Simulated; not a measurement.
# Os, r2SCAN: a self-consistent calculation at fixed positions

Program: an electronic-structure code (development build), plane waves with its own PAW datasets. The system is an isolated atom, molecule or cluster in a periodic box.

## Input

Lengths are in Å, energies in eV and positions fractional. Keys for the starting density, mixing and convergence are left out.

```yaml
crystal:
  lattice:
    - [10.474914, 0.0, 0.0]
    - [0.0, 10.474914, 0.0]
    - [0.0, 0.0, 10.474914]
  atoms:
    - { symbol: Os, position: [0.5, 0.5, 0.5], spin: 4.0 }
kpoints:
  mp_grid: { grid: [1, 1, 1], shift: [0.0, 0.0, 0.0] }
magnetization:
  spin_polarized: true
scf:
  occupations: { method: fermi_dirac }
hamiltonian:
  pseudopotentials: { kind: paw }
  xc: r2scan
basis:
  ecutwfc: 500
```

## Result

- Free energy: -11389.5144 eV per cell, -11389.5144 eV per atom (its zero depends on the PAW datasets)
- Energy extrapolated to zero smearing: -11389.5121 eV per cell
- Valence electrons: 16
- k-points at the start of the run: 1 (the crystal's symmetry wasn't imposed)
- Spin: collinear
- Total spin moment of the cell: about 4.0 μB

Electrons near each atom are the smooth valence density's integral over a sphere (radii in Å: Os 1.40). The spheres may overlap, only waves up to 11 Å⁻¹ are summed, and the values aren't ionic charges. The spin moments are the program's own, from other spheres that don't overlap.

| Atom | Electrons | Spin moment, μB |
|---|---|---|
| Os 1 | 14.08 | 4.00 |

Long-wave Fourier components of the smooth valence density, as its integral over the cell times exp(-iG·r), in electrons:

| h k l | d, Å | Re | Im |
|---|---|---|---|
| 0 0 1 | 10.475 | -15.1 | 0.00 |
| 0 1 0 | 10.475 | -15.2 | 0.00 |
| 1 0 0 | 10.475 | -15.2 | 0.00 |
| 0 1 1 | 7.407 | 14.3 | 0.00 |
| 0 1 -1 | 7.407 | 14.3 | 0.00 |
| 1 0 1 | 7.407 | 14.3 | 0.00 |
| 1 0 -1 | 7.407 | 14.3 | 0.00 |
| 1 1 0 | 7.407 | 14.3 | 0.00 |
| 1 -1 0 | 7.407 | 14.5 | 0.00 |
| 1 1 1 | 6.048 | -13.5 | 0.00 |
| 1 1 -1 | 6.048 | -13.5 | 0.00 |
| 1 -1 1 | 6.048 | -13.7 | 0.00 |
| 1 -1 -1 | 6.048 | -13.7 | 0.00 |
| 0 0 2 | 5.237 | 12.8 | 0.00 |

This state isn't known to be the ground state.
